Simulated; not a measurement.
# O8In2Sm4, a composed functional: a self-consistent calculation at fixed positions

Program: an electronic-structure code (development build), plane waves with its own PAW datasets. The cell is a known structure type with other elements put in, at an estimated volume. It was generated, and needn't be a real material.

## Input

Lengths are in Å, energies in eV and positions fractional. Keys for the starting density, mixing and convergence are left out.

```yaml
crystal:
  lattice:
    - [0.0, 5.038711, 5.038711]
    - [5.038711, 0.0, 5.038711]
    - [5.038711, 5.038711, 0.0]
  atoms:
    - { symbol: O, position: [0.26271, 0.26271, 0.26271] }
    - { symbol: O, position: [0.28813, 0.73729, 0.73729] }
    - { symbol: O, position: [0.26271, 0.26271, 0.71187] }
    - { symbol: O, position: [0.73729, 0.28813, 0.73729] }
    - { symbol: O, position: [0.71187, 0.26271, 0.26271] }
    - { symbol: O, position: [0.73729, 0.73729, 0.73729] }
    - { symbol: O, position: [0.26271, 0.71187, 0.26271] }
    - { symbol: O, position: [0.73729, 0.73729, 0.28813] }
    - { symbol: In, position: [0.375, 0.375, 0.375] }
    - { symbol: In, position: [0.625, 0.625, 0.625] }
    - { symbol: Sm, position: [0.0, 0.0, 0.0] }
    - { symbol: Sm, position: [0.5, 0.0, 0.0] }
    - { symbol: Sm, position: [0.0, 0.0, 0.5] }
    - { symbol: Sm, position: [0.0, 0.5, 0.0] }
kpoints:
  mp_grid: { grid: [3, 3, 3], shift: [0.0, 0.0, 0.0] }
magnetization:
  spin_polarized: false
scf:
  occupations: { method: fermi_dirac }
  lower_state_search: standard
hamiltonian:
  pseudopotentials: { kind: paw }
  xc: { exchange: r2scan, correlation: pbesol }
basis:
  ecutwfc: 500
```

## Result

- Free energy: -48870.1996 eV per cell, -3490.7285 eV per atom (its zero depends on the PAW datasets)
- Energy extrapolated to zero smearing: -48869.8826 eV per cell
- Valence electrons: 138
- k-points at the start of the run: 4
- Spin: not polarised

Electrons near each atom are the smooth valence density's integral over a sphere (radii in Å: O 0.95, In 1.40, Sm 1.40). The spheres may overlap, only waves up to 11 Å⁻¹ are summed, and the values aren't ionic charges.

| Atom | Electrons |
|---|---|
| O 1 | 5.69 |
| O 2 | 5.69 |
| O 3 | 5.69 |
| O 4 | 5.69 |
| O 5 | 5.69 |
| O 6 | 5.69 |
| O 7 | 5.69 |
| O 8 | 5.69 |
| In 9 | 12.11 |
| In 10 | 12.11 |
| Sm 11 | 13.55 |
| Sm 12 | 13.55 |
| Sm 13 | 13.55 |
| Sm 14 | 13.55 |

Long-wave Fourier components of the smooth valence density, as its integral over the cell times exp(-iG·r), in electrons:

| h k l | d, Å | Re | Im |
|---|---|---|---|
| 0 1 0 | 5.818 | 5.17 | 0.00 |
| 1 0 0 | 5.818 | 5.17 | 0.00 |
| 1 1 1 | 5.818 | -5.17 | 0.00 |
| 0 0 1 | 5.818 | 5.17 | 0.00 |
| 1 -1 0 | 3.563 | 17.9 | 0.00 |
| 1 2 1 | 3.563 | -17.9 | 0.00 |
| 2 1 1 | 3.563 | -17.9 | 0.00 |
| 0 1 -1 | 3.563 | 17.9 | 0.00 |
| 1 0 -1 | 3.563 | 17.9 | 0.00 |
| 1 1 2 | 3.563 | -17.9 | 0.00 |
| 0 2 1 | 3.038 | 29.9 | 0.00 |
| 1 1 -1 | 3.038 | -29.9 | 0.00 |
| 1 2 0 | 3.038 | 29.9 | 0.00 |
| 1 -1 1 | 3.038 | -29.9 | 0.00 |

This state isn't known to be the ground state.
